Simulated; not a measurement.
# Ag2Si8Mo2K4, a composed functional: a self-consistent calculation at fixed positions

Program: an electronic-structure code (development build), plane waves with its own PAW datasets. The cell is a known structure type with other elements put in, at an estimated volume. It was generated, and needn't be a real material.

## Input

Lengths are in Å, energies in eV and positions fractional. Keys for the starting density, mixing and convergence are left out.

```yaml
crystal:
  lattice:
    - [-5.642084, 0.0, 0.0]
    - [2.821042, 0.0, 10.911462]
    - [2.821042, 6.283574, 0.0]
  atoms:
    - { symbol: Ag, position: [0.625, 0.25, 0.25] }
    - { symbol: Ag, position: [0.375, 0.75, 0.75] }
    - { symbol: Si, position: [0.752, 0.1296, 0.042] }
    - { symbol: Si, position: [0.3776, 0.1296, 0.458] }
    - { symbol: Si, position: [0.0804, 0.3704, 0.458] }
    - { symbol: Si, position: [0.29, 0.3704, 0.042] }
    - { symbol: Si, position: [0.248, 0.8704, 0.958] }
    - { symbol: Si, position: [0.6224, 0.8704, 0.542] }
    - { symbol: Si, position: [0.9196, 0.6296, 0.542] }
    - { symbol: Si, position: [0.71, 0.6296, 0.958] }
    - { symbol: Mo, position: [0.125, 0.25, 0.25] }
    - { symbol: Mo, position: [0.875, 0.75, 0.75] }
    - { symbol: K, position: [0.057, 0.114, 0.75] }
    - { symbol: K, position: [0.693, 0.386, 0.75] }
    - { symbol: K, position: [0.943, 0.886, 0.25] }
    - { symbol: K, position: [0.307, 0.614, 0.25] }
kpoints:
  mp_grid: { grid: [4, 2, 3], shift: [0.0, 0.0, 0.0] }
magnetization:
  spin_polarized: false
scf:
  occupations: { method: fermi_dirac, width: 0.0103 }
  lower_state_search: "off"
hamiltonian:
  pseudopotentials: { kind: paw }
  xc: { exchange: r2scan, correlation: pbe }
basis:
  ecutwfc: 500
```

## Result

- Free energy: -36412.0491 eV per cell, -2275.7531 eV per atom (its zero depends on the PAW datasets)
- Energy extrapolated to zero smearing: -36412.0479 eV per cell
- Valence electrons: 134
- k-points at the start of the run: 14
- Spin: not polarised

Electrons near each atom are the smooth valence density's integral over a sphere (radii in Å: Ag 1.40, Si 1.40, Mo 1.40, K 1.40). The spheres may overlap, only waves up to 11 Å⁻¹ are summed, and the values aren't ionic charges.

| Atom | Electrons |
|---|---|
| Ag 1 | 18.36 |
| Ag 2 | 18.36 |
| Si 3 | 3.38 |
| Si 4 | 3.39 |
| Si 5 | 3.39 |
| Si 6 | 3.38 |
| Si 7 | 3.38 |
| Si 8 | 3.39 |
| Si 9 | 3.39 |
| Si 10 | 3.38 |
| Mo 11 | 13.49 |
| Mo 12 | 13.49 |
| K 13 | 7.90 |
| K 14 | 7.90 |
| K 15 | 7.90 |
| K 16 | 7.90 |

Long-wave Fourier components of the smooth valence density, as its integral over the cell times exp(-iG·r), in electrons:

| h k l | d, Å | Re | Im |
|---|---|---|---|
| 0 2 0 | 5.456 | -53.7 | 0.00 |
| 0 1 1 | 5.445 | -41.5 | 0.00 |
| 0 1 -1 | 5.445 | 41.5 | 0.00 |
| 1 0 0 | 5.010 | 0.84 | 0.00 |
| 1 0 -1 | 5.010 | 0.84 | 0.00 |
| 1 -1 0 | 5.010 | 0.84 | 0.00 |
| 1 -1 -1 | 5.010 | -0.84 | 0.00 |
| 1 1 0 | 4.202 | 17.0 | 0.00 |
| 1 1 -1 | 4.202 | -17.0 | 0.00 |
| 1 -2 0 | 4.202 | 17.0 | 0.00 |
| 1 -2 -1 | 4.202 | 17.0 | 0.00 |
| 1 2 0 | 3.329 | -1.61 | 0.00 |
| 1 2 -1 | 3.329 | -1.61 | 0.00 |
| 1 -3 0 | 3.329 | -1.61 | 0.00 |

This state isn't known to be the ground state.
